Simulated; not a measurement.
# Tl4Se4, PBE: a self-consistent calculation at fixed positions

Program: an electronic-structure code (development build), plane waves with its own PAW datasets. The cell is a crystal's, with a point defect. It was generated, and needn't be a real material.

## Input

Lengths are in Å, energies in eV and positions fractional. Keys for the starting density, mixing and convergence are left out.

```yaml
crystal:
  lattice:
    - [-3.939091, 3.939182, 3.437756]
    - [3.939339, -3.939169, 3.438025]
    - [3.938879, 3.938957, -3.437741]
  atoms:
    - { symbol: Tl, position: [0.261553, 0.254705, 0.99231] }
    - { symbol: Tl, position: [0.752195, 0.747665, 0.015788] }
    - { symbol: Tl, position: [0.743555, 0.263304, 0.498943] }
    - { symbol: Se, position: [0.263492, 0.73359, 0.517086] }
    - { symbol: Tl, position: [0.678528, 0.160432, 0.841244] }
    - { symbol: Se, position: [0.196299, 0.333635, 0.505624] }
    - { symbol: Se, position: [0.327194, 0.81303, 0.124383] }
    - { symbol: Se, position: [0.839094, 0.701265, 0.495788] }
kpoints:
  mp_grid: { grid: [4, 4, 3], shift: [0.0, 0.0, 0.0] }
magnetization:
  spin_polarized: false
scf:
  occupations: { method: gaussian, width: 0.0325 }
  lower_state_search: "off"
hamiltonian:
  pseudopotentials: { kind: paw }
  xc: pbe
basis:
  ecutwfc: 420
```

## Result

- Free energy: -67651.8225 eV per cell, -8456.4778 eV per atom (its zero depends on the PAW datasets)
- Energy extrapolated to zero smearing: -67651.8219 eV per cell
- Valence electrons: 116
- k-points at the start of the run: 26
- Spin: not polarised

Electrons near each atom are the smooth valence density's integral over a sphere (radii in Å: Tl 1.40, Se 1.40). The spheres may overlap, only waves up to 11 Å⁻¹ are summed, and the values aren't ionic charges.

| Atom | Electrons |
|---|---|
| Tl 1 | 11.17 |
| Tl 2 | 11.18 |
| Tl 3 | 11.43 |
| Se 4 | 14.98 |
| Tl 5 | 11.43 |
| Se 6 | 14.92 |
| Se 7 | 14.85 |
| Se 8 | 14.90 |

Long-wave Fourier components of the smooth valence density, as its integral over the cell times exp(-iG·r), in electrons:

| h k l | d, Å | Re | Im |
|---|---|---|---|
| 1 -1 0 | 5.571 | -9.43 | 2.98 |
| 0 0 1 | 5.571 | -15.8 | -0.09 |
| 0 1 0 | 5.181 | -3.07 | 8.96 |
| 1 0 0 | 5.180 | -1.13 | -7.84 |
| 0 1 -1 | 5.180 | 2.68 | -0.82 |
| 1 0 -1 | 5.180 | -5.36 | 0.33 |
| 1 -1 -1 | 3.939 | 9.19 | -0.41 |
| 1 -1 1 | 3.939 | 7.41 | -0.59 |
| 1 1 -1 | 3.438 | 7.51 | -6.86 |
| 1 -2 0 | 3.136 | -24.8 | 6.31 |
| 1 -2 1 | 3.136 | 21.5 | 2.12 |
| 0 1 1 | 3.136 | 28.4 | -0.85 |
| 2 -1 0 | 3.136 | 33.6 | 3.73 |
| 1 0 1 | 3.135 | -23.7 | 2.20 |

This state isn't known to be the ground state.
